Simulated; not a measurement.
# U2, r2SCAN: a self-consistent calculation at fixed positions

Program: an electronic-structure code (development build), plane waves with its own PAW datasets. The cell matches entry 9008584 of the Crystallography Open Database, at 1.000 times its volume per atom.

## Input

Lengths are in Å, energies in eV and positions fractional. Keys for the starting density, mixing and convergence are left out.

```yaml
crystal:
  lattice:
    - [1.427, 2.9345, 0.0]
    - [1.427, -2.9345, 0.0]
    - [0.0, 0.0, -4.955]
  atoms:
    - { symbol: U, position: [0.1025, 0.8975, 0.75], spin: 2.0 }
    - { symbol: U, position: [0.8975, 0.1025, 0.25], spin: -2.0 }
kpoints:
  mp_grid: { grid: [7, 7, 4], shift: [0.0, 0.0, 0.0] }
magnetization:
  spin_polarized: true
scf:
  occupations: { method: fermi_dirac, width: 0.0176 }
hamiltonian:
  pseudopotentials: { kind: paw }
  xc: r2scan
basis:
  ecutwfc: 500
```

## Result

- Free energy: -28198.0739 eV per cell, -14099.0369 eV per atom (its zero depends on the PAW datasets)
- Energy extrapolated to zero smearing: -28198.0722 eV per cell
- Valence electrons: 28
- k-points at the start of the run: 48
- Spin: collinear
- Total spin moment of the cell: about 0.0 μB

Electrons near each atom are the smooth valence density's integral over a sphere (radii in Å: U 1.40). The spheres may overlap, only waves up to 11 Å⁻¹ are summed, and the values aren't ionic charges. The spin moments are the program's own, from other spheres that don't overlap.

| Atom | Electrons | Spin moment, μB |
|---|---|---|
| U 1 | 11.52 | 0.28 |
| U 2 | 11.52 | -0.28 |

Long-wave Fourier components of the smooth valence density, as the integral over the cell of the density times exp(-iG·r), in electrons:

| h k l | d, Å | Re | Im |
|---|---|---|---|
| 1 -1 0 | 2.934 | 2.95 | 0.00 |
| 0 1 0 | 2.567 | 6.41 | 0.00 |
| 1 0 0 | 2.567 | 6.41 | 0.00 |
| 1 -1 1 | 2.525 | 7.28 | 0.00 |
| 1 -1 -1 | 2.525 | -7.28 | 0.00 |
| 0 0 2 | 2.478 | -7.18 | 0.00 |
| 0 1 1 | 2.279 | -3.43 | 0.00 |
| 0 1 -1 | 2.279 | 3.43 | 0.00 |
| 1 0 1 | 2.279 | 3.43 | 0.00 |
| 1 0 -1 | 2.279 | -3.43 | 0.00 |
| 1 -1 2 | 1.893 | -0.79 | 0.00 |
| 1 -1 -2 | 1.893 | -0.79 | 0.00 |
| 0 1 2 | 1.782 | -1.69 | 0.00 |
| 0 1 -2 | 1.782 | -1.69 | 0.00 |

This state isn't known to be the ground state. An open f shell has many self-consistent states, and a run often ends in a higher one.
